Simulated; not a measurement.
# Si5Li5Ga5, r2SCAN: a self-consistent calculation at fixed positions

Program: an electronic-structure code (development build), plane waves with its own PAW datasets. The cell is a slab in vacuum. It was generated, and needn't be a real material.

## Input

Lengths are in Å, energies in eV and positions fractional. Keys for the starting density, mixing and convergence are left out.

```yaml
crystal:
  lattice:
    - [4.358439, 0.0, 0.0]
    - [2.138455, -3.756894, 0.0]
    - [0.0, 0.0, 33.15115925]
  atoms:
    - { symbol: Si, position: [0.721679, 0.870824, 0.32098248] }
    - { symbol: Si, position: [0.104189, 0.082816, 0.42223459] }
    - { symbol: Si, position: [0.446894, 0.443551, 0.52545355] }
    - { symbol: Si, position: [0.749432, 0.721428, 0.65236482] }
    - { symbol: Si, position: [0.141851, 0.0323, 0.74359871] }
    - { symbol: Li, position: [0.022151, 0.084188, 0.25640129] }
    - { symbol: Li, position: [0.526283, 0.373174, 0.35878034] }
    - { symbol: Li, position: [0.779238, 0.668114, 0.47550596] }
    - { symbol: Li, position: [0.178414, 0.002398, 0.5883356] }
    - { symbol: Li, position: [0.447698, 0.351297, 0.69382407] }
    - { symbol: Ga, position: [0.389771, 0.45976, 0.28473105] }
    - { symbol: Ga, position: [0.781755, 0.711803, 0.39799767] }
    - { symbol: Ga, position: [0.069714, 0.061736, 0.5131649] }
    - { symbol: Ga, position: [0.432348, 0.370232, 0.61719341] }
    - { symbol: Ga, position: [0.771247, 0.628733, 0.7282402] }
kpoints:
  mp_grid: { grid: [5, 5, 1], shift: [0.0, 0.0, 0.0] }
magnetization:
  spin_polarized: false
scf:
  occupations: { method: fermi_dirac }
  lower_state_search: "off"
hamiltonian:
  pseudopotentials: { kind: paw }
  xc: r2scan
efield:
  axis: 3
  dipole_correction: true
  amplitude: 0.252
basis:
  ecutwfc: 500
```

## Result

- Free energy: -23169.7219 eV per cell, -1544.6481 eV per atom (its zero depends on the PAW datasets)
- Energy extrapolated to zero smearing: -23169.6432 eV per cell
- Valence electrons: 100
- k-points at the start of the run: 13
- Spin: not polarised

Electrons near each atom are the smooth valence density's integral over a sphere (radii in Å: Si 1.40, Li 1.40, Ga 1.40). The spheres may overlap, only waves up to 11 Å⁻¹ are summed, and the values aren't ionic charges.

| Atom | Electrons |
|---|---|
| Si 1 | 3.10 |
| Si 2 | 3.02 |
| Si 3 | 3.13 |
| Si 4 | 3.01 |
| Si 5 | 3.07 |
| Li 6 | 2.50 |
| Li 7 | 2.87 |
| Li 8 | 2.67 |
| Li 9 | 2.67 |
| Li 10 | 2.76 |
| Ga 11 | 11.96 |
| Ga 12 | 12.06 |
| Ga 13 | 12.12 |
| Ga 14 | 11.94 |
| Ga 15 | 12.16 |

Long-wave Fourier components of the smooth valence density, as its integral over the cell times exp(-iG·r), in electrons:

| h k l | d, Å | Re | Im |
|---|---|---|---|
| 0 0 1 | 33.151 | -57.5 | 3.17 |
| 0 0 2 | 16.576 | -9.80 | -0.07 |
| 0 0 3 | 11.050 | 19.3 | -2.18 |
| 0 0 4 | 8.288 | 10.2 | -1.68 |
| 0 0 5 | 6.630 | -11.8 | 3.68 |
| 0 0 6 | 5.525 | -12.2 | 0.13 |
| 0 0 7 | 4.736 | 8.75 | 0.67 |
| 0 0 8 | 4.144 | 26.4 | -11.3 |
| 1 0 0 | 3.788 | -4.86 | 5.08 |
| 1 0 1 | 3.763 | -5.33 | -0.06 |
| 1 0 -1 | 3.763 | 3.00 | -2.18 |
| 0 1 0 | 3.757 | -14.3 | 2.21 |
| 1 1 0 | 3.752 | 0.23 | 2.11 |
| 0 1 1 | 3.733 | 2.09 | -0.25 |

This state isn't known to be the ground state.
